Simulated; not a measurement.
# Pt2Br4, r2SCAN: a self-consistent calculation at fixed positions

Program: an electronic-structure code (development build), plane waves with its own PAW datasets. The cell is a known structure type with other elements put in, then strained and with its atoms displaced. It was generated, and needn't be a real material.

## Input

Lengths are in Å, energies in eV and positions fractional. Keys for the starting density, mixing and convergence are left out.

```yaml
crystal:
  lattice:
    - [4.038125, -0.004065, -0.020656]
    - [-0.003564, 3.563332, 0.049067]
    - [-0.059637, 0.161597, 11.88267]
  atoms:
    - { symbol: Pt, position: [0.99801, 0.487987, 7.8e-05] }
    - { symbol: Pt, position: [0.509411, 0.021269, 0.499217] }
    - { symbol: Br, position: [0.169807, 0.992873, 0.134054] }
    - { symbol: Br, position: [0.334476, 0.490523, 0.634756] }
    - { symbol: Br, position: [0.661799, 0.489023, 0.368249] }
    - { symbol: Br, position: [0.83077, 0.98979, 0.862592] }
kpoints:
  mp_grid: { grid: [5, 5, 2], shift: [0.0, 0.5, 0.5] }
magnetization:
  spin_polarized: false
scf:
  occupations: { method: gaussian, width: 0.0301 }
  lower_state_search: "off"
hamiltonian:
  pseudopotentials: { kind: paw }
  xc: r2scan
basis:
  ecutwfc: 500
```

## Result

- Free energy: -36246.4167 eV per cell, -6041.0695 eV per atom (its zero depends on the PAW datasets)
- Energy extrapolated to zero smearing: -36246.4167 eV per cell
- Valence electrons: 64
- k-points at the start of the run: 25
- Spin: not polarised

Electrons near each atom are the smooth valence density's integral over a sphere (radii in Å: Pt 1.40, Br 1.40). The spheres may overlap, only waves up to 11 Å⁻¹ are summed, and the values aren't ionic charges.

| Atom | Electrons |
|---|---|
| Pt 1 | 16.92 |
| Pt 2 | 16.98 |
| Br 3 | 6.13 |
| Br 4 | 6.12 |
| Br 5 | 6.20 |
| Br 6 | 6.11 |

Long-wave Fourier components of the smooth valence density, as its integral over the cell times exp(-iG·r), in electrons:

| h k l | d, Å | Re | Im |
|---|---|---|---|
| 0 0 1 | 11.879 | -0.15 | 0.09 |
| 0 0 2 | 5.939 | 28.7 | 0.13 |
| 1 0 0 | 4.038 | -0.24 | 0.89 |
| 0 0 3 | 3.960 | -0.22 | -0.63 |
| 1 0 -1 | 3.835 | 31.2 | -0.79 |
| 1 0 1 | 3.811 | 30.7 | -0.55 |
| 0 1 0 | 3.562 | -0.07 | -2.70 |
| 0 1 1 | 3.438 | -14.9 | 1.22 |
| 0 1 -1 | 3.387 | -14.7 | 1.31 |
| 1 0 -2 | 3.355 | 11.2 | 1.05 |
| 1 0 2 | 3.324 | -11.2 | 0.62 |
| 0 1 2 | 3.092 | -0.27 | -2.25 |
| 0 1 -2 | 3.019 | -0.23 | -2.40 |
| 0 0 4 | 2.970 | 10.8 | 0.18 |

This state isn't known to be the ground state.
